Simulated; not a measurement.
# C4H4, PBE: a self-consistent calculation at fixed positions

Program: an electronic-structure code (development build), plane waves with its own PAW datasets. The cell is strained, with displaced atoms. It was generated, and needn't be a real material.

## Input

Lengths are in Å, energies in eV and positions fractional. Keys for the starting density, mixing and convergence are left out.

```yaml
crystal:
  lattice:
    - [-6.288804, 0.022064, -0.006737]
    - [0.013752, -3.092514, 2.882873]
    - [-0.007689, 3.087431, 2.877385]
  atoms:
    - { symbol: C, position: [0.937299, 0.91243, 0.109821] }
    - { symbol: C, position: [0.061242, 0.088422, 0.922154] }
    - { symbol: C, position: [0.449006, 0.569388, 0.435393] }
    - { symbol: C, position: [0.533667, 0.417061, 0.599257] }
    - { symbol: H, position: [0.83812, 0.797183, 0.220785] }
    - { symbol: H, position: [0.175902, 0.231545, 0.766699] }
    - { symbol: H, position: [0.357032, 0.714669, 0.293581] }
    - { symbol: H, position: [0.670199, 0.309034, 0.698186] }
kpoints:
  mp_grid: { grid: [3, 4, 4], shift: [0.5, 0.5, 0.0] }
magnetization:
  spin_polarized: false
scf:
  occupations: { method: fermi_dirac }
  lower_state_search: "off"
hamiltonian:
  pseudopotentials: { kind: paw }
  xc: pbe
basis:
  ecutwfc: 420
```

## Result

- Free energy: -1060.7341 eV per cell, -132.5918 eV per atom (its zero depends on the PAW datasets)
- Energy extrapolated to zero smearing: -1060.7341 eV per cell
- Valence electrons: 20
- k-points at the start of the run: 24
- Spin: not polarised

Electrons near each atom are the smooth valence density's integral over a sphere (radii in Å: C 1.06, H 0.66). The spheres may overlap, only waves up to 11 Å⁻¹ are summed, and the values aren't ionic charges.

| Atom | Electrons |
|---|---|
| C 1 | 4.25 |
| C 2 | 4.00 |
| C 3 | 4.77 |
| C 4 | 4.77 |
| H 5 | 1.05 |
| H 6 | 0.72 |
| H 7 | 0.86 |
| H 8 | 0.84 |

Long-wave Fourier components of the smooth valence density, as the integral over the cell of the density times exp(-iG·r), in electrons:

| h k l | d, Å | Re | Im |
|---|---|---|---|
| 1 0 0 | 6.289 | -0.41 | -0.28 |
| 0 1 0 | 4.217 | -0.42 | -0.21 |
| 0 0 1 | 4.210 | -0.52 | 0.05 |
| 1 -1 0 | 3.513 | 9.75 | 0.12 |
| 1 0 1 | 3.504 | 9.51 | -0.70 |
| 1 0 -1 | 3.493 | 8.47 | 1.16 |
| 1 1 0 | 3.493 | 8.78 | 0.50 |
| 2 0 0 | 3.144 | 6.74 | 0.65 |
| 0 1 -1 | 3.090 | 2.74 | 0.86 |
| 0 1 1 | 2.880 | 11.1 | -0.86 |
| 1 -1 1 | 2.781 | 2.48 | -0.18 |
| 1 1 -1 | 2.766 | -3.83 | -0.44 |
| 1 -1 -1 | 2.621 | -0.55 | 0.00 |
| 1 1 1 | 2.616 | -0.27 | -0.21 |

This state isn't known to be the ground state.
